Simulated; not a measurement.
# NaCrS2, r2SCANh: a self-consistent calculation at fixed positions

Program: an electronic-structure code (development build), plane waves with its own PAW datasets. The cell is a known structure type with other elements put in, at an estimated volume. It was generated, and needn't be a real material.

## Input

Lengths are in Å, energies in eV and positions fractional. Keys for the starting density, mixing and convergence are left out.

```yaml
crystal:
  lattice:
    - [1.800153, 3.117949, 0.0]
    - [-1.800153, 3.117949, 0.0]
    - [0.0, -2.078633, 6.558231]
  atoms:
    - { symbol: Na, position: [0.5, 0.5, 0.5] }
    - { symbol: Cr, position: [0.0, 0.0, 0.0], spin: 3.0 }
    - { symbol: S, position: [0.2656, 0.2656, 0.7968] }
    - { symbol: S, position: [0.7344, 0.7344, 0.2032] }
kpoints:
  mp_grid: { grid: [4, 4, 2], shift: [0, 0, 0] }
magnetization:
  spin_polarized: true
scf:
  occupations: { method: fermi_dirac }
hamiltonian:
  pseudopotentials: { kind: paw }
  xc: r2scanh
basis:
  ecutwfc: 500
```

## Result

The hybrid ran on the mesh above. Its free energy and density were then corrected to a 6×6×3 mesh, by adding the change that an r2SCAN run showed between the two meshes.

- Free energy: -6687.1719 eV per cell, -1671.7930 eV per atom (its zero depends on the PAW datasets)
- Valence electrons: 35
- k-points at the start of the run: 14
- Spin: collinear
- Total spin moment of the cell: about 3.0 μB

Electrons near each atom are the smooth valence density's integral over a sphere (radii in Å: Na 1.40, Cr 1.40, S 1.32). The spheres may overlap, only waves up to 11 Å⁻¹ are summed, and the values aren't ionic charges. The spin moments are the program's own, from other spheres that don't overlap.

| Atom | Electrons | Spin moment, μB |
|---|---|---|
| Na 1 | 8.29 | 0.00 |
| Cr 2 | 13.15 | 2.90 |
| S 3 | 5.44 | -0.09 |
| S 4 | 5.44 | -0.09 |

Long-wave Fourier components of the smooth valence density, as its integral over the cell times exp(-iG·r), in electrons:

| h k l | d, Å | Re | Im |
|---|---|---|---|
| 0 0 1 | 6.558 | 7.35 | 0.00 |
| 0 0 2 | 3.279 | 11.5 | 0.00 |
| 0 1 0 | 3.079 | 2.19 | 0.00 |
| 1 0 0 | 3.079 | 2.19 | 0.00 |
| 1 1 -1 | 3.079 | 2.19 | 0.00 |
| 0 1 -1 | 2.972 | 10.7 | 0.00 |
| 1 1 0 | 2.972 | 10.7 | 0.00 |
| 1 0 -1 | 2.972 | 10.7 | 0.00 |
| 0 1 1 | 2.633 | 18.5 | 0.00 |
| 1 0 1 | 2.633 | 18.5 | 0.00 |
| 1 1 -2 | 2.633 | 18.5 | 0.00 |
| 0 1 -2 | 2.444 | 0.36 | 0.00 |
| 1 0 -2 | 2.444 | 0.36 | 0.00 |
| 1 1 1 | 2.444 | 0.36 | 0.00 |

This state isn't known to be the ground state. A hybrid can settle in a wrong state on a partly filled d or f shell, so these values are doubtful.
